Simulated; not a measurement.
# Ir2B2Ba, r2SCAN: a self-consistent calculation at fixed positions

Program: an electronic-structure code (development build), plane waves with its own PAW datasets. The cell is strained, with displaced atoms. It was generated, and needn't be a real material.

## Input

Lengths are in Å, energies in eV and positions fractional. Keys for the starting density, mixing and convergence are left out.

```yaml
crystal:
  lattice:
    - [-0.030311, 3.99694, 0.066804]
    - [3.916022, -0.030311, -0.080969]
    - [2.060215, 1.886487, -5.913471]
  atoms:
    - { symbol: Ir, position: [0.800566, 0.286866, 0.470504] }
    - { symbol: Ir, position: [0.271126, 0.835541, 0.465523] }
    - { symbol: B, position: [0.350026, 0.3612, 0.263376] }
    - { symbol: B, position: [0.556104, 0.582671, 0.787235] }
    - { symbol: Ba, position: [0.856279, 0.024288, 0.031201] }
kpoints:
  mp_grid: { grid: [5, 5, 3], shift: [0.5, 0.5, 0.0] }
magnetization:
  spin_polarized: false
scf:
  occupations: { method: fermi_dirac }
  lower_state_search: "off"
hamiltonian:
  pseudopotentials: { kind: paw }
  xc: r2scan
basis:
  ecutwfc: 500
```

## Result

- Free energy: -30172.3645 eV per cell, -6034.4729 eV per atom (its zero depends on the PAW datasets)
- Energy extrapolated to zero smearing: -30172.3070 eV per cell
- Valence electrons: 50
- k-points at the start of the run: 38
- Spin: not polarised

Electrons near each atom are the smooth valence density's integral over a sphere (radii in Å: Ir 1.40, B 1.15, Ba 1.40). The spheres may overlap, only waves up to 11 Å⁻¹ are summed, and the values aren't ionic charges.

| Atom | Electrons |
|---|---|
| Ir 1 | 15.90 |
| Ir 2 | 16.03 |
| B 3 | 2.82 |
| B 4 | 2.20 |
| Ba 5 | 7.49 |

Long-wave Fourier components of the smooth valence density, as its integral over the cell times exp(-iG·r), in electrons:

| h k l | d, Å | Re | Im |
|---|---|---|---|
| 0 0 1 | 5.900 | -21.3 | -7.39 |
| 1 0 0 | 3.822 | 2.49 | 2.59 |
| 0 1 1 | 3.760 | -1.16 | -1.08 |
| 1 0 1 | 3.747 | -1.25 | 2.93 |
| 0 1 0 | 3.671 | 5.41 | -2.58 |
| 0 0 2 | 2.950 | 18.5 | 7.25 |
| 1 0 -1 | 2.850 | 1.20 | 3.85 |
| 0 1 2 | 2.832 | 6.38 | -1.69 |
| 1 -1 0 | 2.816 | -14.0 | -0.03 |
| 1 1 1 | 2.776 | -12.1 | 9.62 |
| 1 0 2 | 2.758 | 6.23 | 1.81 |
| 0 1 -1 | 2.720 | 1.31 | 2.16 |
| 1 -1 -1 | 2.594 | 17.5 | 1.76 |
| 1 1 2 | 2.517 | 18.0 | -2.64 |

This state isn't known to be the ground state.
